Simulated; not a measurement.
# S7KP2Sn, a composed functional: a self-consistent calculation at fixed positions

Program: an electronic-structure code (development build), plane waves with its own PAW datasets. The cell is a known structure type with other elements put in, then strained and with its atoms displaced. It was generated, and needn't be a real material.

## Input

Lengths are in Å, energies in eV and positions fractional. Keys for the starting density, mixing and convergence are left out.

```yaml
crystal:
  lattice:
    - [4.644926, 4.906252, -0.03339]
    - [4.348603, -4.646132, 0.139402]
    - [0.929217, 0.137207, -6.436966]
  atoms:
    - { symbol: S, position: [0.701302, 0.631764, 0.311016] }
    - { symbol: S, position: [0.369349, 0.290688, 0.720563] }
    - { symbol: S, position: [0.890034, 0.510996, 0.815042] }
    - { symbol: S, position: [0.477376, 0.121995, 0.174719] }
    - { symbol: K, position: [0.916321, 0.085005, 0.489947] }
    - { symbol: P, position: [0.986142, 0.655162, 0.076773] }
    - { symbol: P, position: [0.372636, 0.02961, 0.920742] }
    - { symbol: Sn, position: [0.499467, 0.500718, 0.99526] }
    - { symbol: S, position: [0.034423, 0.971798, 0.000207] }
    - { symbol: S, position: [0.178137, 0.54385, 0.256492] }
    - { symbol: S, position: [0.471682, 0.814639, 0.742274] }
kpoints:
  mp_grid: { grid: [3, 3, 3], shift: [0.5, 0.0, 0.5] }
magnetization:
  spin_polarized: false
scf:
  occupations: { method: gaussian, width: 0.013 }
  lower_state_search: "off"
hamiltonian:
  pseudopotentials: { kind: paw }
  xc: { exchange: r2scan, correlation: pbesol }
basis:
  ecutwfc: 500
```

## Result

- Free energy: -15481.6867 eV per cell, -1407.4261 eV per atom (its zero depends on the PAW datasets)
- Energy extrapolated to zero smearing: -15481.6865 eV per cell
- Valence electrons: 75
- k-points at the start of the run: 14
- Spin: not polarised

Electrons near each atom are the smooth valence density's integral over a sphere (radii in Å: S 1.32, K 1.40, P 1.39, Sn 1.40). The spheres may overlap, only waves up to 11 Å⁻¹ are summed, and the values aren't ionic charges.

| Atom | Electrons |
|---|---|
| S 1 | 5.24 |
| S 2 | 5.50 |
| S 3 | 5.35 |
| S 4 | 5.54 |
| K 5 | 7.79 |
| P 6 | 5.31 |
| P 7 | 5.61 |
| Sn 8 | 12.19 |
| S 9 | 5.51 |
| S 10 | 5.52 |
| S 11 | 5.59 |

Long-wave Fourier components of the smooth valence density, as its integral over the cell times exp(-iG·r), in electrons:

| h k l | d, Å | Re | Im |
|---|---|---|---|
| 1 0 0 | 6.693 | -8.28 | -1.49 |
| 0 0 1 | 6.444 | 17.3 | 0.31 |
| 0 1 0 | 6.339 | -7.89 | 1.24 |
| 1 0 1 | 4.955 | -8.96 | -10.3 |
| 1 -1 0 | 4.768 | 11.4 | -4.54 |
| 0 1 1 | 4.682 | -7.50 | 6.26 |
| 1 1 0 | 4.453 | 3.97 | 0.28 |
| 1 0 -1 | 4.382 | -12.8 | -1.87 |
| 0 1 -1 | 4.372 | -12.4 | 1.64 |
| 1 1 1 | 3.908 | 9.25 | 0.25 |
| 1 -1 1 | 3.900 | 4.19 | -12.0 |
| 1 -1 -1 | 3.769 | 4.08 | -11.7 |
| 1 1 -1 | 3.460 | -2.90 | 1.76 |
| 2 0 0 | 3.347 | 17.9 | 9.70 |

This state isn't known to be the ground state.
